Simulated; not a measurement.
# Pr4Al4Si4, PBE +U: a self-consistent calculation at fixed positions

Program: an electronic-structure code (development build), plane waves with its own PAW datasets. The cell is a known structure type with other elements put in, at an estimated volume. It was generated, and needn't be a real material.

## Input

Lengths are in Å, energies in eV and positions fractional. Keys for the starting density, mixing and convergence are left out.

```yaml
crystal:
  lattice:
    - [0.0, 4.17584426, 0.0]
    - [8.35168853, 0.0, 0.0]
    - [2.08792213, 2.08792213, -7.18701989]
  atoms:
    - { symbol: Pr, position: [0.5829, 0.29145, 0.8342], spin: 2.0 }
    - { symbol: Pr, position: [0.5829, 0.79145, 0.8342], spin: -2.0 }
    - { symbol: Pr, position: [0.3329, 0.41645, 0.3342], spin: 2.0 }
    - { symbol: Pr, position: [0.3329, 0.91645, 0.3342], spin: -2.0 }
    - { symbol: Al, position: [0.1686, 0.0843, 0.6628] }
    - { symbol: Al, position: [0.1686, 0.5843, 0.6628] }
    - { symbol: Al, position: [0.9186, 0.2093, 0.1628] }
    - { symbol: Al, position: [0.9186, 0.7093, 0.1628] }
    - { symbol: Si, position: [0.0, 0.0, 0.0] }
    - { symbol: Si, position: [0.0, 0.5, 0.0] }
    - { symbol: Si, position: [0.75, 0.125, 0.5] }
    - { symbol: Si, position: [0.75, 0.625, 0.5] }
kpoints:
  mp_grid: { grid: [5, 3, 3], shift: [0.0, 0.0, 0.5] }
magnetization:
  spin_polarized: true
scf:
  occupations: { method: fermi_dirac }
hamiltonian:
  pseudopotentials: { kind: paw }
  xc: pbe
  hubbard:
    projectors: all-electron-ortho-atomic
    sites: [{ species: Pr, l: f, u_eff: 4.51 }]
basis:
  ecutwfc: 420
```

## Result

- Free energy: -32436.7032 eV per cell, -2703.0586 eV per atom (its zero depends on the PAW datasets)
- Energy extrapolated to zero smearing: -32436.6511 eV per cell
- Valence electrons: 80
- k-points at the start of the run: 23
- Spin: collinear
- Total spin moment of the cell: about 0.0 μB

Electrons near each atom are the smooth valence density's integral over a sphere (radii in Å: Pr 1.40, Al 1.40, Si 1.40). The spheres may overlap, only waves up to 11 Å⁻¹ are summed, and the values aren't ionic charges. The spin moments are the program's own, from other spheres that don't overlap.

| Atom | Electrons | Spin moment, μB |
|---|---|---|
| Pr 1 | 10.44 | 2.01 |
| Pr 2 | 10.44 | -2.01 |
| Pr 3 | 10.44 | 2.01 |
| Pr 4 | 10.44 | -2.01 |
| Al 5 | 2.41 | 0.00 |
| Al 6 | 2.41 | 0.00 |
| Al 7 | 2.41 | 0.00 |
| Al 8 | 2.41 | 0.00 |
| Si 9 | 3.54 | 0.00 |
| Si 10 | 3.54 | 0.00 |
| Si 11 | 3.54 | 0.00 |
| Si 12 | 3.54 | 0.00 |

Long-wave Fourier components of the smooth valence density, as its integral over the cell times exp(-iG·r), in electrons:

| h k l | d, Å | Re | Im |
|---|---|---|---|
| 0 2 0 | 4.010 | -2.71 | 14.0 |
| 0 2 1 | 4.010 | -2.72 | -14.0 |
| 1 0 0 | 4.010 | -14.0 | -2.72 |
| 1 0 1 | 4.010 | -14.0 | 2.72 |
| 0 0 2 | 3.594 | -8.64 | 20.8 |
| 0 2 -1 | 3.148 | -10.7 | 13.0 |
| 0 2 2 | 3.148 | -10.6 | -13.0 |
| 1 0 2 | 3.148 | 13.0 | -10.6 |
| 1 0 -1 | 3.148 | 13.0 | 10.7 |
| 1 2 0 | 2.731 | 12.2 | -17.5 |
| 1 -2 1 | 2.731 | 12.2 | 17.5 |
| 1 2 2 | 2.731 | 12.2 | 17.5 |
| 1 -2 -1 | 2.731 | 12.2 | -17.5 |
| 0 2 -2 | 2.368 | 11.0 | -3.38 |

A later search on this cell and these settings reached a lower state, so the state above isn't the ground state. An open f shell has many self-consistent states, and a run often ends in a higher one.
